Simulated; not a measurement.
# PtK2S6, LDA with spin-orbit coupling: a self-consistent calculation at fixed positions

Program: an electronic-structure code (development build), plane waves with its own PAW datasets. The cell is a known structure type with other elements put in, then strained and with its atoms displaced. It was generated, and needn't be a real material.

## Input

Lengths are in Å, energies in eV and positions fractional. Keys for the starting density, mixing and convergence are left out.

```yaml
crystal:
  lattice:
    - [-0.070892, 4.640576, 4.557224]
    - [4.567711, -0.106933, 4.593265]
    - [4.548552, 4.657458, -0.087774]
  atoms:
    - { symbol: Pt, position: [0.988937, 0.994267, 0.992312] }
    - { symbol: K, position: [0.249105, 0.223034, 0.268252] }
    - { symbol: K, position: [0.720786, 0.751923, 0.795925] }
    - { symbol: S, position: [0.777171, 0.245761, 0.242549] }
    - { symbol: S, position: [0.25032, 0.776462, 0.250389] }
    - { symbol: S, position: [0.26682, 0.754777, 0.768984] }
    - { symbol: S, position: [0.799681, 0.19006, 0.777196] }
    - { symbol: S, position: [0.238943, 0.208329, 0.811303] }
    - { symbol: S, position: [0.787529, 0.778812, 0.206994] }
kpoints:
  mp_grid: { grid: [4, 4, 4], shift: [0.5, 0.0, 0.0] }
magnetization:
  noncollinear: true
  spin_orbit: true
scf:
  occupations: { method: fermi_dirac, width: 0.01 }
hamiltonian:
  pseudopotentials: { kind: paw_fr }
  xc: lda
basis:
  ecutwfc: 420
```

## Result

- Free energy: -20484.1634 eV per cell, -2276.0182 eV per atom (its zero depends on the PAW datasets)
- Energy extrapolated to zero smearing: -20484.1617 eV per cell
- Valence electrons: 72
- k-points at the start of the run: 32
- Spin: spinor wavefunctions, with every site's spin moment under 0.01 μB

Electrons near each atom are the smooth valence density's integral over a sphere (radii in Å: Pt 1.40, K 1.40, S 1.32). The spheres may overlap, only waves up to 11 Å⁻¹ are summed, and the values aren't ionic charges.

| Atom | Electrons |
|---|---|
| Pt 1 | 18.63 |
| K 2 | 7.89 |
| K 3 | 7.89 |
| S 4 | 5.14 |
| S 5 | 5.07 |
| S 6 | 5.33 |
| S 7 | 5.99 |
| S 8 | 5.31 |
| S 9 | 5.87 |

Long-wave Fourier components of the smooth valence density, as its integral over the cell times exp(-iG·r), in electrons:

| h k l | d, Å | Re | Im |
|---|---|---|---|
| 0 1 0 | 5.416 | 21.1 | 1.01 |
| 0 0 1 | 5.387 | 20.7 | 0.20 |
| 1 0 0 | 5.362 | 16.7 | 0.53 |
| 1 1 1 | 5.253 | 14.2 | 2.19 |
| 1 0 1 | 4.701 | 9.21 | 2.45 |
| 1 1 0 | 4.618 | 9.59 | -2.12 |
| 0 1 1 | 4.593 | 9.04 | 3.14 |
| 0 1 -1 | 3.339 | 17.5 | 1.49 |
| 1 -1 0 | 3.318 | 17.1 | 2.12 |
| 1 0 -1 | 3.275 | 16.5 | 3.71 |
| 1 1 2 | 3.253 | 15.7 | 1.58 |
| 2 1 1 | 3.251 | 16.2 | 4.31 |
| 1 2 1 | 3.238 | 15.9 | 3.92 |
| 1 -1 1 | 2.857 | 8.84 | 1.43 |

This state isn't known to be the ground state.
